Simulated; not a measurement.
# Ba2Zn2S2O2, a composed functional: a self-consistent calculation at fixed positions

Program: an electronic-structure code (development build), plane waves with its own PAW datasets. The cell is strained, with displaced atoms. It was generated, and needn't be a real material.

## Input

Lengths are in Å, energies in eV and positions fractional. Keys for the starting density, mixing and convergence are left out.

```yaml
crystal:
  lattice:
    - [3.894563, 0.036269, -0.047265]
    - [1.888446, -6.260531, 0.116788]
    - [0.072981, 0.133657, -6.00154]
  atoms:
    - { symbol: Ba, position: [0.407533, 0.215538, 0.762271] }
    - { symbol: Ba, position: [0.60191, 0.787532, 0.261545] }
    - { symbol: Zn, position: [0.105173, 0.813984, 0.754322] }
    - { symbol: Zn, position: [0.881781, 0.206245, 0.247214] }
    - { symbol: S, position: [0.690779, 0.603002, 0.750174] }
    - { symbol: S, position: [0.310074, 0.394697, 0.253757] }
    - { symbol: O, position: [0.003232, 0.986672, 0.006668] }
    - { symbol: O, position: [0.982273, 0.995899, 0.507301] }
kpoints:
  mp_grid: { grid: [5, 3, 3], shift: [0.0, 0.5, 0.0] }
magnetization:
  spin_polarized: false
scf:
  occupations: { method: gaussian, width: 0.1333 }
  lower_state_search: "off"
hamiltonian:
  pseudopotentials: { kind: paw }
  xc: { exchange: { rpw86: 0.42, rpbe: 0.58 }, correlation: pbe }
basis:
  ecutwfc: 420
```

## Result

- Free energy: -21596.7011 eV per cell, -2699.5876 eV per atom (its zero depends on the PAW datasets)
- Energy extrapolated to zero smearing: -21596.7011 eV per cell
- Valence electrons: 68
- k-points at the start of the run: 23
- Spin: not polarised

Electrons near each atom are the smooth valence density's integral over a sphere (radii in Å: Ba 1.40, Zn 1.40, S 1.32, O 0.95). The spheres may overlap, only waves up to 11 Å⁻¹ are summed, and the values aren't ionic charges.

| Atom | Electrons |
|---|---|
| Ba 1 | 7.43 |
| Ba 2 | 7.42 |
| Zn 3 | 12.06 |
| Zn 4 | 11.72 |
| S 5 | 5.46 |
| S 6 | 5.50 |
| O 7 | 5.73 |
| O 8 | 5.68 |

Long-wave Fourier components of the smooth valence density, as the integral over the cell of the density times exp(-iG·r), in electrons:

| h k l | d, Å | Re | Im |
|---|---|---|---|
| 0 1 0 | 6.273 | 13.9 | 0.12 |
| 0 0 1 | 5.996 | 0.39 | 0.04 |
| 0 1 -1 | 4.434 | 12.7 | -1.42 |
| 0 1 1 | 4.242 | -12.3 | 0.66 |
| 1 0 0 | 3.737 | 13.7 | 1.30 |
| 1 1 0 | 3.700 | 17.0 | 0.92 |
| 1 0 1 | 3.224 | 10.3 | -0.57 |
| 1 1 1 | 3.162 | -7.71 | 0.44 |
| 0 2 0 | 3.137 | -9.21 | 2.88 |
| 1 1 -1 | 3.135 | 8.44 | -0.44 |
| 1 0 -1 | 3.122 | -9.56 | -1.28 |
| 0 0 2 | 2.998 | -19.7 | 0.49 |
| 1 -1 0 | 2.875 | 9.74 | -0.79 |
| 0 2 -1 | 2.831 | 2.27 | -1.03 |

This state isn't known to be the ground state.
